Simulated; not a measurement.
# CsSm2NiO5, PBE: a self-consistent calculation at fixed positions

Program: an electronic-structure code (development build), plane waves with its own PAW datasets. The cell is a known structure type with other elements put in, then strained and with its atoms displaced. It was generated, and needn't be a real material.

## Input

Lengths are in Å, energies in eV and positions fractional. Keys for the starting density, mixing and convergence are left out.

```yaml
crystal:
  lattice:
    - [-0.069716, 6.011817, 0.097047]
    - [3.870568, -0.045166, -0.059331]
    - [1.990524, 2.887847, -5.940356]
  atoms:
    - { symbol: Cs, position: [0.988023, 0.998401, 0.004101] }
    - { symbol: Sm, position: [0.708905, 0.210952, 0.580634] }
    - { symbol: Sm, position: [0.29064, 0.775658, 0.410357] }
    - { symbol: Ni, position: [0.502746, 0.518513, 0.987523] }
    - { symbol: O, position: [0.101171, 0.360187, 0.287557] }
    - { symbol: O, position: [0.578238, 0.35915, 0.293487] }
    - { symbol: O, position: [0.882628, 0.642071, 0.703468] }
    - { symbol: O, position: [0.41435, 0.652664, 0.706201] }
    - { symbol: O, position: [0.524781, 0.994098, 0.97645] }
kpoints:
  mp_grid: { grid: [4, 5, 3], shift: [0.0, 0.5, 0.0] }
magnetization:
  spin_polarized: true
scf:
  occupations: { method: gaussian, width: 0.0249 }
hamiltonian:
  pseudopotentials: { kind: paw }
  xc: pbe
basis:
  ecutwfc: 420
```

## Result

- Free energy: -30842.3868 eV per cell, -3426.9319 eV per atom (its zero depends on the PAW datasets)
- Energy extrapolated to zero smearing: -30842.3848 eV per cell
- Valence electrons: 89
- k-points at the start of the run: 31
- Spin: collinear
- Total spin moment of the cell: about 8.2 μB

Electrons near each atom are the smooth valence density's integral over a sphere (radii in Å: Cs 1.40, Sm 1.40, Ni 1.38, O 0.95). The spheres may overlap, only waves up to 11 Å⁻¹ are summed, and the values aren't ionic charges. The spin moments are the program's own, from other spheres that don't overlap.

| Atom | Electrons | Spin moment, μB |
|---|---|---|
| Cs 1 | 6.76 | -0.01 |
| Sm 2 | 13.73 | 4.91 |
| Sm 3 | 13.66 | 4.99 |
| Ni 4 | 17.68 | -1.02 |
| O 5 | 5.56 | -0.25 |
| O 6 | 5.58 | -0.18 |
| O 7 | 5.57 | -0.24 |
| O 8 | 5.58 | -0.20 |
| O 9 | 5.66 | -0.15 |

Long-wave Fourier components of the smooth valence density, as its integral over the cell times exp(-iG·r), in electrons:

| h k l | d, Å | Re | Im |
|---|---|---|---|
| 0 0 1 | 5.955 | -0.03 | 1.23 |
| 1 0 0 | 5.434 | -23.0 | 1.83 |
| 1 0 1 | 5.297 | -23.5 | -1.38 |
| 0 1 1 | 3.712 | -10.7 | 2.01 |
| 0 1 0 | 3.647 | -13.6 | 2.35 |
| 1 0 -1 | 3.361 | 0.48 | 2.82 |
| 1 -1 0 | 3.287 | -4.77 | 3.36 |
| 1 0 2 | 3.265 | 0.06 | -1.96 |
| 1 1 1 | 3.220 | -4.03 | -2.01 |
| 2 0 1 | 3.004 | 20.4 | -0.83 |
| 0 0 2 | 2.977 | 13.2 | 3.28 |
| 1 -1 -1 | 2.931 | 25.6 | 1.30 |
| 1 1 2 | 2.842 | 24.5 | 1.88 |
| 1 -1 1 | 2.827 | 25.5 | 2.62 |

This state isn't known to be the ground state. An open f shell has many self-consistent states, and a run often ends in a higher one.
